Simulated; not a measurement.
# Ba2Ag2Bi2Al, a composed functional: a self-consistent calculation at fixed positions

Program: an electronic-structure code (development build), plane waves with its own PAW datasets. The cell is a crystal's, with a point defect. It was generated, and needn't be a real material.

## Input

Lengths are in Å, energies in eV and positions fractional. Keys for the starting density, mixing and convergence are left out.

```yaml
crystal:
  lattice:
    - [5.061456, -0.008981, -0.044206]
    - [-2.538506, 4.386627, -0.037308]
    - [-0.081619, -0.126662, 9.697884]
  atoms:
    - { symbol: Ba, position: [0.040061, 0.042887, 0.979685] }
    - { symbol: Ba, position: [0.019093, 0.010736, 0.490737] }
    - { symbol: Ag, position: [0.321655, 0.662064, 0.264767] }
    - { symbol: Ag, position: [0.705264, 0.343898, 0.744738] }
    - { symbol: Bi, position: [0.301958, 0.665221, 0.760483] }
    - { symbol: Bi, position: [0.691281, 0.382284, 0.257898] }
    - { symbol: Al, position: [0.657392, 0.317675, 0.950313] }
kpoints:
  mp_grid: { grid: [4, 4, 2], shift: [0.0, 0.0, 0.5] }
magnetization:
  spin_polarized: false
scf:
  occupations: { method: fermi_dirac }
  lower_state_search: "off"
hamiltonian:
  pseudopotentials: { kind: paw }
  xc: { exchange: { rpbe: 0.73, b88: 0.27 }, correlation: lyp }
basis:
  ecutwfc: 420
```

## Result

- Free energy: -52461.2092 eV per cell, -7494.4585 eV per atom (its zero depends on the PAW datasets)
- Energy extrapolated to zero smearing: -52461.1525 eV per cell
- Valence electrons: 91
- k-points at the start of the run: 16
- Spin: not polarised

Electrons near each atom are the smooth valence density's integral over a sphere (radii in Å: Ba 1.40, Ag 1.40, Bi 1.40, Al 1.40). The spheres may overlap, only waves up to 11 Å⁻¹ are summed, and the values aren't ionic charges.

| Atom | Electrons |
|---|---|
| Ba 1 | 7.51 |
| Ba 2 | 7.35 |
| Ag 3 | 18.06 |
| Ag 4 | 18.41 |
| Bi 5 | 12.97 |
| Bi 6 | 12.96 |
| Al 7 | 2.84 |

Long-wave Fourier components of the smooth valence density, as its integral over the cell times exp(-iG·r), in electrons:

| h k l | d, Å | Re | Im |
|---|---|---|---|
| 0 0 1 | 9.694 | 0.38 | 1.44 |
| 0 0 2 | 4.847 | -41.0 | 7.89 |
| 1 -1 0 | 4.390 | -18.8 | -2.09 |
| 0 1 0 | 4.381 | -19.8 | -0.82 |
| 1 0 0 | 4.375 | -8.16 | -0.16 |
| 0 1 -1 | 4.033 | -9.48 | -4.03 |
| 1 0 -1 | 4.031 | 8.55 | -2.95 |
| 1 -1 -1 | 4.001 | -6.75 | 3.96 |
| 1 -1 1 | 3.997 | 7.17 | -4.80 |
| 0 1 1 | 3.953 | 10.3 | 0.15 |
| 1 0 1 | 3.946 | -8.78 | 2.81 |
| 1 0 -2 | 3.294 | 19.4 | -1.47 |
| 0 1 -2 | 3.294 | 35.2 | -2.76 |
| 1 -1 -2 | 3.256 | 34.1 | 0.63 |

This state isn't known to be the ground state.
